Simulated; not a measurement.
# Gd3Eu, PBE: a self-consistent calculation at fixed positions

Program: an electronic-structure code (development build), plane waves with its own PAW datasets. The cell is a known structure type with other elements put in, at an estimated volume. It was generated, and needn't be a real material.

## Input

Lengths are in Å, energies in eV and positions fractional. Keys for the starting density, mixing and convergence are left out.

```yaml
crystal:
  lattice:
    - [0.0, 4.683353, 0.0]
    - [4.683353, 0.0, 0.0]
    - [2.341677, 2.341677, -4.085663]
  atoms:
    - { symbol: Gd, position: [0.25, 0.75, 0.5] }
    - { symbol: Gd, position: [0.75, 0.25, 0.5] }
    - { symbol: Eu, position: [0.0, 0.0, 0.0] }
    - { symbol: Gd, position: [0.5, 0.5, 0.0] }
kpoints:
  mp_grid: { grid: [5, 5, 5], shift: [0.0, 0.0, 0.5] }
magnetization:
  spin_polarized: false
scf:
  occupations: { method: fermi_dirac, width: 0.0214 }
  lower_state_search: "off"
hamiltonian:
  pseudopotentials: { kind: paw }
  xc: pbe
basis:
  ecutwfc: 420
```

## Result

- Free energy: -36734.0019 eV per cell, -9183.5005 eV per atom (its zero depends on the PAW datasets)
- Energy extrapolated to zero smearing: -36733.9483 eV per cell
- Valence electrons: 71
- k-points at the start of the run: 18
- Spin: not polarised

Electrons near each atom are the smooth valence density's integral over a sphere (radii in Å: Gd 1.40, Eu 1.40). The spheres may overlap, only waves up to 11 Å⁻¹ are summed, and the values aren't ionic charges.

| Atom | Electrons |
|---|---|
| Gd 1 | 16.25 |
| Gd 2 | 16.25 |
| Eu 3 | 15.16 |
| Gd 4 | 16.24 |

Long-wave Fourier components of the smooth valence density, as its integral over the cell times exp(-iG·r), in electrons:

| h k l | d, Å | Re | Im |
|---|---|---|---|
| 0 0 1 | 4.086 | -0.97 | 0.00 |
| 0 1 1 | 4.063 | -0.97 | 0.00 |
| 1 0 1 | 4.063 | -0.97 | 0.00 |
| 0 1 0 | 4.063 | -0.97 | 0.00 |
| 1 0 0 | 4.063 | -0.97 | 0.00 |
| 1 -1 0 | 3.312 | -0.95 | 0.00 |
| 1 1 1 | 3.312 | -0.95 | 0.00 |
| 1 1 2 | 2.573 | 35.4 | 0.00 |
| 1 -1 1 | 2.573 | 35.4 | 0.00 |
| 1 1 0 | 2.573 | 35.4 | 0.00 |
| 1 -1 -1 | 2.573 | 35.4 | 0.00 |
| 0 1 2 | 2.354 | -0.83 | 0.00 |
| 0 1 -1 | 2.354 | -0.83 | 0.00 |
| 1 0 2 | 2.354 | -0.83 | 0.00 |

This state isn't known to be the ground state.
